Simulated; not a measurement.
# Al2Ca3GaSi, r2SCAN: a self-consistent calculation at fixed positions

Program: an electronic-structure code (development build), plane waves with its own PAW datasets. The cell is a crystal's, with a point defect. It was generated, and needn't be a real material.

## Input

Lengths are in Å, energies in eV and positions fractional. Keys for the starting density, mixing and convergence are left out.

```yaml
crystal:
  lattice:
    - [0.005142, 0.000558, 4.58948]
    - [4.022259, -0.003749, 0.004494]
    - [2.000011, 9.204433, -2.291381]
  atoms:
    - { symbol: Al, position: [0.450135, 0.072683, 0.876988] }
    - { symbol: Al, position: [0.50547, 0.964169, 0.114218] }
    - { symbol: Ca, position: [0.178152, 0.852067, 0.365342] }
    - { symbol: Ca, position: [0.80232, 0.258174, 0.62565] }
    - { symbol: Ca, position: [0.956894, 0.486026, 0.003245] }
    - { symbol: Ga, position: [0.407345, 0.655536, 0.72287] }
    - { symbol: Si, position: [0.642023, 0.350714, 0.271309] }
kpoints:
  mp_grid: { grid: [4, 5, 2], shift: [0.0, 0.5, 0.0] }
magnetization:
  spin_polarized: false
scf:
  occupations: { method: fermi_dirac }
  lower_state_search: "off"
hamiltonian:
  pseudopotentials: { kind: paw }
  xc: r2scan
basis:
  ecutwfc: 500
```

## Result

- Free energy: -10977.3908 eV per cell, -1568.1987 eV per atom (its zero depends on the PAW datasets)
- Energy extrapolated to zero smearing: -10977.3408 eV per cell
- Valence electrons: 53
- k-points at the start of the run: 22
- Spin: not polarised

Electrons near each atom are the smooth valence density's integral over a sphere (radii in Å: Al 1.40, Ca 1.40, Ga 1.40, Si 1.40). The spheres may overlap, only waves up to 11 Å⁻¹ are summed, and the values aren't ionic charges.

| Atom | Electrons |
|---|---|
| Al 1 | 2.38 |
| Al 2 | 2.39 |
| Ca 3 | 8.40 |
| Ca 4 | 8.40 |
| Ca 5 | 8.45 |
| Ga 6 | 12.18 |
| Si 7 | 3.31 |

Long-wave Fourier components of the smooth valence density, as its integral over the cell times exp(-iG·r), in electrons:

| h k l | d, Å | Re | Im |
|---|---|---|---|
| 0 0 1 | 9.207 | -2.14 | 8.33 |
| 0 0 2 | 4.603 | -6.09 | -3.38 |
| 1 0 0 | 4.454 | -1.02 | -2.25 |
| 1 0 -1 | 4.453 | 4.56 | 10.4 |
| 0 1 0 | 3.931 | -7.81 | 4.80 |
| 0 1 1 | 3.928 | -7.17 | -8.60 |
| 1 0 1 | 3.676 | 1.46 | -6.14 |
| 1 0 -2 | 3.675 | 4.68 | 3.27 |
| 0 1 -1 | 3.367 | -5.20 | 6.52 |
| 0 1 2 | 3.361 | -7.73 | -1.76 |
| 0 0 3 | 3.069 | 19.0 | -6.58 |
| 1 1 0 | 3.028 | 14.0 | -8.59 |
| 1 -1 -1 | 3.022 | 13.9 | 0.87 |
| 1 1 -1 | 2.878 | -18.2 | -6.05 |

This state isn't known to be the ground state.
